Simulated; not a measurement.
# Ga4Sr4Sn4, a composed functional: a self-consistent calculation at fixed positions

Program: an electronic-structure code (development build), plane waves with its own PAW datasets. The cell matches entry 1539879 of the Crystallography Open Database, at 1.000 times its volume per atom.

## Input

Lengths are in Å, energies in eV and positions fractional. Keys for the starting density, mixing and convergence are left out.

```yaml
crystal:
  lattice:
    - [4.552503, 0.0, 0.0]
    - [-2.276252, 3.942586, 0.0]
    - [0.0, 0.0, 18.666064]
  atoms:
    - { symbol: Ga, position: [0.3333, 0.6667, 0.1617] }
    - { symbol: Ga, position: [0.6666, 0.3333, 0.6617] }
    - { symbol: Ga, position: [0.3333, 0.6667, 0.3383] }
    - { symbol: Ga, position: [0.6667, 0.3334, 0.8383] }
    - { symbol: Sr, position: [0.0, 0.0, 0.0] }
    - { symbol: Sr, position: [0.0, 0.0, 0.5] }
    - { symbol: Sn, position: [0.3333, 0.6667, 0.6162] }
    - { symbol: Sn, position: [0.6666, 0.3333, 0.1162] }
    - { symbol: Sn, position: [0.3333, 0.6667, 0.8838] }
    - { symbol: Sn, position: [0.6667, 0.3334, 0.3838] }
    - { symbol: Sr, position: [0.0, 0.0, 0.25] }
    - { symbol: Sr, position: [0.0, 0.0, 0.75] }
kpoints:
  mp_grid: { grid: [5, 5, 1], shift: [0.0, 0.0, 0.0] }
magnetization:
  spin_polarized: false
scf:
  occupations: { method: gaussian, width: 0.0114 }
  lower_state_search: "off"
hamiltonian:
  pseudopotentials: { kind: paw }
  xc: { exchange: r2scan, correlation: pbesol }
basis:
  ecutwfc: 500
```

## Result

- Free energy: -53627.8458 eV per cell, -4468.9871 eV per atom (its zero depends on the PAW datasets)
- Energy extrapolated to zero smearing: -53627.8453 eV per cell
- Valence electrons: 148
- k-points at the start of the run: 9
- Spin: not polarised

Electrons near each atom are the smooth valence density's integral over a sphere (radii in Å: Ga 1.40, Sr 1.40, Sn 1.40). The spheres may overlap, only waves up to 11 Å⁻¹ are summed, and the values aren't ionic charges.

| Atom | Electrons |
|---|---|
| Ga 1 | 11.99 |
| Ga 2 | 11.99 |
| Ga 3 | 11.99 |
| Ga 4 | 11.99 |
| Sr 5 | 7.98 |
| Sr 6 | 7.98 |
| Sn 7 | 12.35 |
| Sn 8 | 12.35 |
| Sn 9 | 12.35 |
| Sn 10 | 12.35 |
| Sr 11 | 8.12 |
| Sr 12 | 8.12 |

Long-wave Fourier components of the smooth valence density, as its integral over the cell times exp(-iG·r), in electrons:

| h k l | d, Å | Re | Im |
|---|---|---|---|
| 0 0 2 | 9.333 | -16.4 | 0.00 |
| 0 0 4 | 4.667 | -41.6 | 0.00 |
| 0 1 0 | 3.943 | -16.9 | 0.01 |
| 1 0 0 | 3.943 | -16.9 | -0.01 |
| 1 -1 0 | 3.943 | -16.9 | -0.01 |
| 0 1 1 | 3.857 | 7.43 | 0.00 |
| 0 1 -1 | 3.857 | -7.43 | 0.00 |
| 1 0 1 | 3.857 | -7.43 | 0.00 |
| 1 0 -1 | 3.857 | 7.43 | 0.00 |
| 1 -1 1 | 3.857 | 7.43 | 0.00 |
| 1 -1 -1 | 3.857 | -7.43 | 0.00 |
| 0 1 2 | 3.632 | 6.71 | -0.01 |
| 0 1 -2 | 3.632 | 6.72 | 0.01 |
| 1 0 2 | 3.632 | 6.71 | 0.01 |

This state isn't known to be the ground state.
